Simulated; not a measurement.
# N2Ag2O2C2, r2SCANh: a self-consistent calculation at fixed positions

Program: an electronic-structure code (development build), plane waves with its own PAW datasets. The cell is strained, with displaced atoms. It was generated, and needn't be a real material.

## Input

Lengths are in Å, energies in eV and positions fractional. Keys for the starting density, mixing and convergence are left out.

```yaml
crystal:
  lattice:
    - [5.412512, -0.058406, -0.032776]
    - [-0.068, 6.428438, -0.055242]
    - [-0.020457, -0.029615, 3.442366]
  atoms:
    - { symbol: "N", position: [0.781821, 0.248226, 0.217565] }
    - { symbol: "N", position: [0.211301, 0.751592, 0.788777] }
    - { symbol: Ag, position: [0.998047, 0.998772, 0.001626] }
    - { symbol: Ag, position: [0.997852, 0.508675, 0.991703] }
    - { symbol: O, position: [0.376235, 0.262451, 0.432185] }
    - { symbol: O, position: [0.621481, 0.747893, 0.549746] }
    - { symbol: C, position: [0.582956, 0.258308, 0.323035] }
    - { symbol: C, position: [0.429925, 0.758824, 0.682059] }
kpoints:
  mp_grid: { grid: [2, 2, 4], shift: [0, 0, 0] }
magnetization:
  spin_polarized: false
scf:
  occupations: { method: methfessel_paxton, width: 0.0931 }
hamiltonian:
  pseudopotentials: { kind: paw }
  xc: r2scanh
basis:
  ecutwfc: 500
```

## Result

The hybrid ran on the mesh above. Its free energy and density were then corrected to a 4×3×5 mesh, by adding the change that an r2SCAN run showed between the two meshes.

- Free energy: -17613.5513 eV per cell, -2201.6939 eV per atom (its zero depends on the PAW datasets)
- Valence electrons: 68
- k-points at the start of the run: 12
- Spin: not polarised

Electrons near each atom are the smooth valence density's integral over a sphere (radii in Å: N 1.02, Ag 1.40, O 0.95, C 1.06). The spheres may overlap, only waves up to 11 Å⁻¹ are summed, and the values aren't ionic charges.

| Atom | Electrons |
|---|---|
| N 1 | 5.55 |
| N 2 | 5.36 |
| Ag 3 | 18.04 |
| Ag 4 | 18.05 |
| O 5 | 6.03 |
| O 6 | 6.10 |
| C 7 | 5.83 |
| C 8 | 5.67 |

Long-wave Fourier components of the smooth valence density, as its integral over the cell times exp(-iG·r), in electrons:

| h k l | d, Å | Re | Im |
|---|---|---|---|
| 0 1 0 | 6.427 | -0.39 | 1.05 |
| 1 0 0 | 5.411 | 21.6 | 0.58 |
| 1 -1 0 | 4.184 | -3.11 | -0.90 |
| 1 1 0 | 4.096 | 3.80 | 1.09 |
| 0 0 1 | 3.442 | 18.3 | 0.02 |
| 0 2 0 | 3.213 | 5.51 | -0.17 |
| 0 1 -1 | 3.056 | 14.3 | 1.29 |
| 0 1 1 | 3.012 | -13.3 | 0.33 |
| 1 0 -1 | 2.920 | 26.6 | -0.85 |
| 1 0 1 | 2.888 | 38.0 | 0.92 |
| 1 -2 0 | 2.789 | 31.3 | 1.97 |
| 1 2 0 | 2.737 | 32.2 | -1.72 |
| 2 0 0 | 2.706 | 19.8 | 0.23 |
| 1 1 -1 | 2.662 | 1.85 | 1.61 |

This state isn't known to be the ground state.
